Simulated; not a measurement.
# Ru3B2Yb, r2SCAN: a self-consistent calculation at fixed positions

Program: an electronic-structure code (development build), plane waves with its own PAW datasets. The cell is a known structure type with other elements put in, then strained and with its atoms displaced. It was generated, and needn't be a real material.

## Input

Lengths are in Å, energies in eV and positions fractional. Keys for the starting density, mixing and convergence are left out.

```yaml
crystal:
  lattice:
    - [5.343977, 0.05186, 0.015645]
    - [-2.627077, 4.625179, -0.060916]
    - [0.008689, -0.034047, 2.964262]
  atoms:
    - { symbol: Ru, position: [0.465194, 0.951848, 0.526011] }
    - { symbol: Ru, position: [0.509238, 0.52509, 0.496521] }
    - { symbol: Ru, position: [0.985087, 0.493936, 0.483595] }
    - { symbol: B, position: [0.334362, 0.673856, 0.020986] }
    - { symbol: B, position: [0.666034, 0.329777, 0.960109] }
    - { symbol: Yb, position: [0.953596, 0.971384, 0.030247] }
kpoints:
  mp_grid: { grid: [4, 4, 6], shift: [0.0, 0.0, 0.5] }
magnetization:
  spin_polarized: false
scf:
  occupations: { method: fermi_dirac }
  lower_state_search: standard
hamiltonian:
  pseudopotentials: { kind: paw }
  xc: r2scan
basis:
  ecutwfc: 500
```

## Result

- Free energy: -31792.1775 eV per cell, -5298.6962 eV per atom (its zero depends on the PAW datasets)
- Energy extrapolated to zero smearing: -31792.0743 eV per cell
- Valence electrons: 78
- k-points at the start of the run: 48
- Spin: not polarised

Electrons near each atom are the smooth valence density's integral over a sphere (radii in Å: Ru 1.40, B 1.15, Yb 1.40). The spheres may overlap, only waves up to 11 Å⁻¹ are summed, and the values aren't ionic charges.

| Atom | Electrons |
|---|---|
| Ru 1 | 15.96 |
| Ru 2 | 15.84 |
| Ru 3 | 15.74 |
| B 4 | 3.70 |
| B 5 | 3.21 |
| Yb 6 | 22.26 |

Long-wave Fourier components of the smooth valence density, as its integral over the cell times exp(-iG·r), in electrons:

| h k l | d, Å | Re | Im |
|---|---|---|---|
| 1 0 0 | 4.672 | 4.45 | 4.94 |
| 0 1 0 | 4.649 | 4.41 | 9.00 |
| 1 -1 0 | 4.594 | 4.81 | 3.86 |
| 0 0 1 | 2.964 | -9.79 | -2.56 |
| 1 1 0 | 2.704 | 8.18 | -0.51 |
| 2 -1 0 | 2.672 | 7.55 | 5.45 |
| 1 -2 0 | 2.659 | 9.58 | 0.28 |
| 0 1 -1 | 2.526 | 21.1 | -0.23 |
| 1 0 -1 | 2.510 | 19.6 | 9.18 |
| 1 -1 1 | 2.510 | 21.5 | -2.85 |
| 1 0 1 | 2.496 | 21.2 | -0.07 |
| 0 1 1 | 2.474 | 21.6 | -1.24 |
| 1 -1 -1 | 2.472 | 20.2 | 4.01 |
| 2 0 0 | 2.336 | 31.6 | 11.3 |

This state isn't known to be the ground state.
